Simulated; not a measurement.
# Pb2CoTeO6, r2SCAN: a self-consistent calculation at fixed positions

Program: an electronic-structure code (development build), plane waves with its own PAW datasets. The cell is strained, with displaced atoms. It was generated, and needn't be a real material.

## Input

Lengths are in Å, energies in eV and positions fractional. Keys for the starting density, mixing and convergence are left out.

```yaml
crystal:
  lattice:
    - [-2.831807, 2.832085, 3.949685]
    - [2.8108, -2.836946, 3.938264]
    - [2.839293, 2.844432, -3.953123]
  atoms:
    - { symbol: Pb, position: [0.253071, 0.76094, 0.520471] }
    - { symbol: Pb, position: [0.749568, 0.245559, 0.491637] }
    - { symbol: Co, position: [0.974566, 0.965186, 0.993634] }
    - { symbol: Te, position: [0.513488, 0.505776, 0.028807] }
    - { symbol: O, position: [0.248606, 0.244578, 0.521156] }
    - { symbol: O, position: [0.252061, 0.717961, 0.979881] }
    - { symbol: O, position: [0.739513, 0.722415, 0.429415] }
    - { symbol: O, position: [0.741982, 0.25473, 0.98698] }
    - { symbol: O, position: [0.268781, 0.242787, 0.010474] }
    - { symbol: O, position: [0.747559, 0.709517, 0.990671] }
kpoints:
  mp_grid: { grid: [4, 4, 5], shift: [0.0, 0.5, 0.0] }
magnetization:
  spin_polarized: false
scf:
  occupations: { method: fermi_dirac }
  lower_state_search: "off"
hamiltonian:
  pseudopotentials: { kind: paw }
  xc: r2scan
basis:
  ecutwfc: 500
```

## Result

- Free energy: -39372.2390 eV per cell, -3937.2239 eV per atom (its zero depends on the PAW datasets)
- Energy extrapolated to zero smearing: -39372.1981 eV per cell
- Valence electrons: 97
- k-points at the start of the run: 40
- Spin: not polarised

Electrons near each atom are the smooth valence density's integral over a sphere (radii in Å: Pb 1.40, Co 1.39, Te 1.40, O 0.95). The spheres may overlap, only waves up to 11 Å⁻¹ are summed, and the values aren't ionic charges.

| Atom | Electrons |
|---|---|
| Pb 1 | 11.74 |
| Pb 2 | 11.75 |
| Co 3 | 16.54 |
| Te 4 | 16.20 |
| O 5 | 5.68 |
| O 6 | 5.77 |
| O 7 | 6.07 |
| O 8 | 5.76 |
| O 9 | 5.74 |
| O 10 | 5.83 |

Long-wave Fourier components of the smooth valence density, as its integral over the cell times exp(-iG·r), in electrons:

| h k l | d, Å | Re | Im |
|---|---|---|---|
| 0 1 -1 | 4.610 | -0.46 | 0.99 |
| 1 0 0 | 4.605 | 0.84 | 3.29 |
| 1 0 -1 | 4.605 | -2.45 | 1.00 |
| 0 1 0 | 4.582 | 0.14 | 3.12 |
| 0 0 1 | 4.010 | 17.0 | -1.25 |
| 1 -1 0 | 3.999 | 16.5 | -3.63 |
| 1 1 -1 | 3.944 | 15.7 | 3.94 |
| 1 -1 1 | 2.838 | 26.0 | -5.45 |
| 1 -1 -1 | 2.825 | 26.5 | 2.21 |
| 1 1 -2 | 2.818 | 26.2 | 5.80 |
| 2 0 -1 | 2.812 | 25.3 | 4.49 |
| 1 1 0 | 2.805 | 25.1 | 1.88 |
| 0 2 -1 | 2.804 | 25.5 | 2.91 |
| 0 1 -2 | 2.419 | 5.58 | -1.57 |

This state isn't known to be the ground state.
